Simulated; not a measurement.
# SrAs2Cu4, a composed functional: a self-consistent calculation at fixed positions

Program: an electronic-structure code (development build), plane waves with its own PAW datasets. The cell is strained, with displaced atoms. It was generated, and needn't be a real material.

## Input

Lengths are in Å, energies in eV and positions fractional. Keys for the starting density, mixing and convergence are left out.

```yaml
crystal:
  lattice:
    - [2.080772, 3.692083, 0.094007]
    - [-2.038263, 3.66754, 0.081055]
    - [0.009922, -2.265219, 7.97549]
  atoms:
    - { symbol: Sr, position: [0.023339, 0.007624, 0.019389] }
    - { symbol: As, position: [0.179754, 0.26303, 0.752242] }
    - { symbol: As, position: [0.804179, 0.711389, 0.240111] }
    - { symbol: Cu, position: [0.087233, 0.15482, 0.457985] }
    - { symbol: Cu, position: [0.924567, 0.722838, 0.556356] }
    - { symbol: Cu, position: [0.368467, 0.481699, 0.284503] }
    - { symbol: Cu, position: [0.523797, 0.671467, 0.69477] }
kpoints:
  mp_grid: { grid: [5, 5, 3], shift: [0.5, 0.0, 0.5] }
magnetization:
  spin_polarized: false
scf:
  occupations: { method: gaussian, width: 0.0177 }
  lower_state_search: "off"
hamiltonian:
  pseudopotentials: { kind: paw }
  xc:
    exchange: { pbe: { weight: 1.0, kappa: 0.962, mu: 0.168 } }
    correlation: pbe
basis:
  ecutwfc: 420
```

## Result

- Free energy: -39594.6148 eV per cell, -5656.3735 eV per atom (its zero depends on the PAW datasets)
- Energy extrapolated to zero smearing: -39594.6143 eV per cell
- Valence electrons: 116
- k-points at the start of the run: 38
- Spin: not polarised

Electrons near each atom are the smooth valence density's integral over a sphere (radii in Å: Sr 1.40, As 1.40, Cu 1.40). The spheres may overlap, only waves up to 11 Å⁻¹ are summed, and the values aren't ionic charges.

| Atom | Electrons |
|---|---|
| Sr 1 | 8.12 |
| As 2 | 14.44 |
| As 3 | 14.51 |
| Cu 4 | 18.75 |
| Cu 5 | 18.86 |
| Cu 6 | 18.89 |
| Cu 7 | 18.91 |

Long-wave Fourier components of the smooth valence density, as its integral over the cell times exp(-iG·r), in electrons:

| h k l | d, Å | Re | Im |
|---|---|---|---|
| 0 0 1 | 8.027 | -35.0 | -0.12 |
| 0 0 2 | 4.013 | -18.4 | -8.61 |
| 1 1 -1 | 3.609 | -13.8 | 12.1 |
| 1 0 0 | 3.586 | 15.3 | -10.6 |
| 1 1 0 | 3.563 | -10.3 | -9.10 |
| 0 1 0 | 3.546 | -14.8 | 13.8 |
| 1 0 -1 | 3.433 | -14.8 | 4.99 |
| 0 1 -1 | 3.411 | 6.56 | -11.9 |
| 1 0 1 | 3.136 | -10.5 | 0.13 |
| 0 1 1 | 3.099 | 2.54 | 0.11 |
| 1 1 -2 | 3.074 | 5.22 | -8.69 |
| 1 1 1 | 2.991 | 28.7 | -2.55 |
| 1 0 -2 | 2.851 | 21.5 | 3.96 |
| 0 1 -2 | 2.847 | 5.16 | -10.8 |

This state isn't known to be the ground state.
